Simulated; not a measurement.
# B4Ru2, a composed functional: a self-consistent calculation at fixed positions

Program: an electronic-structure code (development build), plane waves with its own PAW datasets. The cell is disordered. It was generated, and needn't be a real material.

## Input

Lengths are in Å, energies in eV and positions fractional. Keys for the starting density, mixing and convergence are left out.

```yaml
crystal:
  lattice:
    - [3.737887, -0.218252, 0.325126]
    - [0.430727, 4.077281, 0.213542]
    - [0.370312, 0.278291, 3.639823]
  atoms:
    - { symbol: B, position: [0.850347, 0.090461, 0.559362] }
    - { symbol: B, position: [0.676241, 0.710704, 0.591797] }
    - { symbol: B, position: [0.554472, 0.006955, 0.017167] }
    - { symbol: B, position: [0.276225, 0.959688, 0.685281] }
    - { symbol: Ru, position: [0.772789, 0.459209, 0.105891] }
    - { symbol: Ru, position: [0.208642, 0.481211, 0.535253] }
kpoints:
  mp_grid: { grid: [5, 5, 5], shift: [0.0, 0.0, 0.0] }
magnetization:
  spin_polarized: false
scf:
  occupations: { method: gaussian, width: 0.0425 }
  lower_state_search: "off"
hamiltonian:
  pseudopotentials: { kind: paw }
  xc: { exchange: r2scan, correlation: pbe }
basis:
  ecutwfc: 500
```

## Result

- Free energy: -12401.5530 eV per cell, -2066.9255 eV per atom (its zero depends on the PAW datasets)
- Energy extrapolated to zero smearing: -12401.5508 eV per cell
- Valence electrons: 44
- k-points at the start of the run: 63
- Spin: not polarised

Electrons near each atom are the smooth valence density's integral over a sphere (radii in Å: B 1.15, Ru 1.40). The spheres may overlap, only waves up to 11 Å⁻¹ are summed, and the values aren't ionic charges.

| Atom | Electrons |
|---|---|
| B 1 | 3.36 |
| B 2 | 3.63 |
| B 3 | 2.95 |
| B 4 | 3.27 |
| Ru 5 | 15.94 |
| Ru 6 | 15.99 |

Long-wave Fourier components of the smooth valence density, as its integral over the cell times exp(-iG·r), in electrons:

| h k l | d, Å | Re | Im |
|---|---|---|---|
| 0 1 0 | 4.065 | -18.6 | -3.21 |
| 1 0 0 | 3.694 | 2.84 | 2.15 |
| 0 0 1 | 3.577 | -4.14 | -1.44 |
| 0 1 1 | 2.878 | -0.03 | 3.36 |
| 1 0 1 | 2.832 | 5.15 | 14.3 |
| 1 1 0 | 2.771 | -3.04 | -1.75 |
| 1 -1 0 | 2.698 | -4.90 | 1.28 |
| 0 1 -1 | 2.527 | 3.40 | -5.28 |
| 1 1 1 | 2.472 | -2.83 | -13.5 |
| 1 0 -1 | 2.369 | -8.30 | 12.4 |
| 1 -1 1 | 2.199 | -7.41 | -10.2 |
| 1 -1 -1 | 2.111 | 2.65 | -12.5 |
| 0 2 0 | 2.033 | 11.6 | 3.69 |
| 1 1 -1 | 1.988 | 6.12 | -8.20 |

This state isn't known to be the ground state.
